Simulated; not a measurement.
# Nd2Sb4Cu2, PBE +U: a self-consistent calculation at fixed positions

Program: an electronic-structure code (development build), plane waves with its own PAW datasets. The cell matches entry 1526714 of the Crystallography Open Database, at 0.995 times its volume per atom.

## Input

Lengths are in Å, energies in eV and positions fractional. Keys for the starting density, mixing and convergence are left out.

```yaml
crystal:
  lattice:
    - [4.28248802, 0.0, 0.0]
    - [0.0, 4.28248802, 0.0]
    - [0.0, 0.0, 10.05084314]
  atoms:
    - { symbol: Nd, position: [0.25, 0.25, 0.2518], spin: 3.0 }
    - { symbol: Nd, position: [0.75, 0.75, 0.7482], spin: -3.0 }
    - { symbol: Sb, position: [0.25, 0.25, 0.6561] }
    - { symbol: Sb, position: [0.75, 0.75, 0.3439] }
    - { symbol: Sb, position: [0.75, 0.25, 0.5] }
    - { symbol: Sb, position: [0.25, 0.75, 0.5] }
    - { symbol: Cu, position: [0.75, 0.25, 0.0], spin: 1.0 }
    - { symbol: Cu, position: [0.25, 0.75, 0.0], spin: -1.0 }
kpoints:
  mp_grid: { grid: [4, 4, 2], shift: [0.5, 0.5, 0.5] }
magnetization:
  spin_polarized: true
scf:
  occupations: { method: gaussian, width: 0.0243 }
hamiltonian:
  pseudopotentials: { kind: paw }
  xc: pbe
  hubbard:
    projectors: all-electron-ortho-atomic
    sites: [{ species: Cu, l: d, u_eff: 1.68 }]
basis:
  ecutwfc: 420
```

## Result

- Free energy: -53843.0735 eV per cell, -6730.3842 eV per atom (its zero depends on the PAW datasets)
- Energy extrapolated to zero smearing: -53843.0718 eV per cell
- Valence electrons: 126
- k-points at the start of the run: 16 (the crystal's symmetry wasn't imposed)
- Spin: collinear
- Total spin moment of the cell: about 0.0 μB

Electrons near each atom are the smooth valence density's integral over a sphere (radii in Å: Nd 1.40, Sb 1.40, Cu 1.40). The spheres may overlap, only waves up to 11 Å⁻¹ are summed, and the values aren't ionic charges. The spin moments are the program's own, from other spheres that don't overlap.

| Atom | Electrons | Spin moment, μB |
|---|---|---|
| Nd 1 | 11.65 | 3.35 |
| Nd 2 | 11.65 | -3.35 |
| Sb 3 | 13.54 | 0.01 |
| Sb 4 | 13.54 | -0.01 |
| Sb 5 | 13.65 | 0.00 |
| Sb 6 | 13.65 | 0.00 |
| Cu 7 | 18.11 | 0.00 |
| Cu 8 | 18.11 | 0.00 |

Long-wave Fourier components of the smooth valence density, as its integral over the cell times exp(-iG·r), in electrons:

| h k l | d, Å | Re | Im |
|---|---|---|---|
| 0 0 1 | 10.051 | -7.30 | 0.00 |
| 0 0 2 | 5.025 | 28.6 | 0.00 |
| 0 1 1 | 3.940 | 0.49 | 0.00 |
| 0 1 -1 | 3.940 | -0.49 | 0.00 |
| 1 0 1 | 3.940 | 0.49 | 0.00 |
| 1 0 -1 | 3.940 | -0.49 | 0.00 |
| 0 0 3 | 3.350 | 31.0 | 0.00 |
| 0 1 2 | 3.260 | -17.0 | 0.00 |
| 0 1 -2 | 3.260 | 17.0 | 0.00 |
| 1 0 2 | 3.260 | -17.0 | 0.00 |
| 1 0 -2 | 3.260 | 17.0 | 0.00 |
| 1 1 0 | 3.028 | 15.9 | 0.00 |
| 1 -1 0 | 3.028 | -15.9 | 0.00 |
| 1 1 1 | 2.899 | 21.2 | -0.01 |

This state isn't known to be the ground state. An open f shell has many self-consistent states, and a run often ends in a higher one.
